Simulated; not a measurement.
# Lu2Al16Fe8, r2SCAN: a self-consistent calculation at fixed positions

Program: an electronic-structure code (development build), plane waves with its own PAW datasets. The cell is a slab in vacuum. It was generated, and needn't be a real material.

## Input

Lengths are in Å, energies in eV and positions fractional. Keys for the starting density, mixing and convergence are left out.

```yaml
crystal:
  lattice:
    - [5.106406, 0.0, 0.0]
    - [2.72607, 6.375144, 0.0]
    - [0.0, 0.0, 24.700143]
  atoms:
    - { symbol: Lu, position: [0.888703, 0.987607, 0.065025] }
    - { symbol: Lu, position: [0.433324, 0.036176, 0.30895] }
    - { symbol: Al, position: [0.435519, 0.769981, 0.022665] }
    - { symbol: Al, position: [0.004614, 0.779175, 0.261458] }
    - { symbol: Al, position: [0.256075, 0.215903, 0.023327] }
    - { symbol: Al, position: [0.727417, 0.224462, 0.279736] }
    - { symbol: Al, position: [0.23799, 0.208625, 0.13336] }
    - { symbol: Al, position: [0.808118, 0.205331, 0.365038] }
    - { symbol: Al, position: [0.493653, 0.793268, 0.126142] }
    - { symbol: Al, position: [0.987259, 0.841428, 0.382183] }
    - { symbol: Al, position: [0.738649, 0.370304, 0.155915] }
    - { symbol: Al, position: [0.265214, 0.342936, 0.402511] }
    - { symbol: Al, position: [0.0012, 0.735847, 0.156195] }
    - { symbol: Al, position: [0.596214, 0.697391, 0.408369] }
    - { symbol: Al, position: [0.625848, 0.605435, 0.240299] }
    - { symbol: Al, position: [0.075979, 0.720501, 0.481204] }
    - { symbol: Al, position: [0.245656, 0.311047, 0.232471] }
    - { symbol: Al, position: [0.687933, 0.411247, 0.496644] }
    - { symbol: Fe, position: [0.132923, 0.034278, 0.189038] }
    - { symbol: Fe, position: [0.639778, 0.080265, 0.439764] }
    - { symbol: Fe, position: [0.338471, 0.574211, 0.083916] }
    - { symbol: Fe, position: [0.868106, 0.532168, 0.30364] }
    - { symbol: Fe, position: [0.690653, 0.955791, 0.200514] }
    - { symbol: Fe, position: [0.118323, 0.019986, 0.453059] }
    - { symbol: Fe, position: [0.847494, 0.487994, 0.079399] }
    - { symbol: Fe, position: [0.411363, 0.526499, 0.331169] }
kpoints:
  mp_grid: { grid: [4, 3, 1], shift: [0.0, 0.0, 0.0] }
magnetization:
  spin_polarized: false
scf:
  occupations: { method: fermi_dirac }
  lower_state_search: "off"
hamiltonian:
  pseudopotentials: { kind: paw }
  xc: r2scan
basis:
  ecutwfc: 500
```

## Result

- Free energy: -74004.3573 eV per cell, -2846.3214 eV per atom (its zero depends on the PAW datasets)
- Energy extrapolated to zero smearing: -74003.8643 eV per cell
- Valence electrons: 226
- k-points at the start of the run: 7
- Spin: not polarised

Electrons near each atom are the smooth valence density's integral over a sphere (radii in Å: Lu 1.40, Al 1.40, Fe 1.40). The spheres may overlap, only waves up to 11 Å⁻¹ are summed, and the values aren't ionic charges.

| Atom | Electrons |
|---|---|
| Lu 1 | 22.82 |
| Lu 2 | 23.06 |
| Al 3 | 2.17 |
| Al 4 | 2.50 |
| Al 5 | 1.87 |
| Al 6 | 2.68 |
| Al 7 | 2.74 |
| Al 8 | 2.65 |
| Al 9 | 2.63 |
| Al 10 | 2.44 |
| Al 11 | 2.42 |
| Al 12 | 2.17 |
| Al 13 | 2.77 |
| Al 14 | 1.96 |
| Al 15 | 2.87 |
| Al 16 | 1.98 |
| Al 17 | 2.31 |
| Al 18 | 1.65 |
| Fe 19 | 16.11 |
| Fe 20 | 15.89 |
| Fe 21 | 15.96 |
| Fe 22 | 16.09 |
| Fe 23 | 16.18 |
| Fe 24 | 15.68 |
| Fe 25 | 15.84 |
| Fe 26 | 15.84 |

Long-wave Fourier components of the smooth valence density, as its integral over the cell times exp(-iG·r), in electrons:

| h k l | d, Å | Re | Im |
|---|---|---|---|
| 0 0 1 | 24.700 | 7.32 | -147 |
| 0 0 2 | 12.350 | -5.71 | -5.87 |
| 0 0 3 | 8.233 | 12.2 | -49.7 |
| 0 1 0 | 6.375 | 40.0 | 0.37 |
| 0 0 4 | 6.175 | -4.28 | -37.1 |
| 0 1 1 | 6.173 | -12.3 | -9.29 |
| 0 1 -1 | 6.173 | -14.7 | 37.1 |
| 0 1 2 | 5.665 | 15.2 | -1.68 |
| 0 1 -2 | 5.665 | -8.65 | -1.88 |
| 0 1 3 | 5.041 | -34.0 | 0.98 |
| 0 1 -3 | 5.041 | -34.6 | 4.26 |
| 0 0 5 | 4.940 | -42.1 | -38.9 |
| 1 1 0 | 4.784 | 6.62 | 4.28 |
| 1 1 1 | 4.697 | 11.1 | 12.2 |

This state isn't known to be the ground state.
